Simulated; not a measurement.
# Tl2Ga2S4, a composed functional: a self-consistent calculation at fixed positions

Program: an electronic-structure code (development build), plane waves with its own PAW datasets. The cell is a known structure type with other elements put in, at an estimated volume. It was generated, and needn't be a real material.

## Input

Lengths are in Å, energies in eV and positions fractional. Keys for the starting density, mixing and convergence are left out.

```yaml
crystal:
  lattice:
    - [0.0, 5.45526, 0.0]
    - [5.988481, -2.72763, 0.0]
    - [2.813048, 2.72763, -6.254917]
  atoms:
    - { symbol: Tl, position: [0.034, 0.709, 0.641] }
    - { symbol: Tl, position: [0.966, 0.291, 0.359] }
    - { symbol: Ga, position: [0.254, 0.0, 0.0] }
    - { symbol: Ga, position: [0.746, 0.0, 0.0] }
    - { symbol: S, position: [0.259, 0.219, 0.701] }
    - { symbol: S, position: [0.741, 0.781, 0.299] }
    - { symbol: S, position: [0.416, 0.74, 0.908] }
    - { symbol: S, position: [0.584, 0.26, 0.092] }
kpoints:
  mp_grid: { grid: [3, 2, 2], shift: [0, 0, 0] }
magnetization:
  spin_polarized: false
scf:
  occupations: { method: fermi_dirac }
hamiltonian:
  pseudopotentials: { kind: paw }
  xc:
    exchange: pbe
    correlation: pbe
    exx: [{ coeff: 0.241, omega: 0.831 }, { coeff: 0.079 }]
basis:
  ecutwfc: 420
```

## Result

The hybrid ran on the mesh above. Its free energy and density were then corrected to a 4×4×3 mesh, by adding the change that a PBE run showed between the two meshes.

- Free energy: -34073.9112 eV per cell, -4259.2389 eV per atom (its zero depends on the PAW datasets)
- Valence electrons: 76
- k-points at the start of the run: 8
- Spin: not polarised

Electrons near each atom are the smooth valence density's integral over a sphere (radii in Å: Tl 1.40, Ga 1.40, S 1.32). The spheres may overlap, only waves up to 11 Å⁻¹ are summed, and the values aren't ionic charges.

| Atom | Electrons |
|---|---|
| Tl 1 | 11.11 |
| Tl 2 | 11.11 |
| Ga 3 | 12.23 |
| Ga 4 | 12.23 |
| S 5 | 5.27 |
| S 6 | 5.27 |
| S 7 | 5.31 |
| S 8 | 5.31 |

Long-wave Fourier components of the smooth valence density, as the integral over the cell of the density times exp(-iG·r), in electrons:

| h k l | d, Å | Re | Im |
|---|---|---|---|
| 0 0 1 | 6.255 | 14.8 | 0.00 |
| 0 1 0 | 5.462 | 18.6 | 0.00 |
| 0 1 1 | 5.340 | 13.0 | 0.00 |
| 1 0 1 | 4.858 | -4.84 | 0.00 |
| 1 -1 0 | 4.858 | -4.83 | 0.00 |
| 1 0 0 | 4.288 | 9.95 | 0.00 |
| 1 -1 1 | 4.288 | 9.95 | 0.00 |
| 1 0 2 | 3.503 | -9.69 | 0.00 |
| 1 -1 -1 | 3.503 | -9.68 | 0.00 |
| 0 1 -1 | 3.469 | 30.3 | 0.00 |
| 0 1 2 | 3.376 | 24.2 | 0.00 |
| 1 1 1 | 3.204 | -3.46 | 0.00 |
| 1 -2 0 | 3.204 | -3.46 | 0.00 |
| 0 0 2 | 3.127 | 13.1 | 0.00 |

This state isn't known to be the ground state.
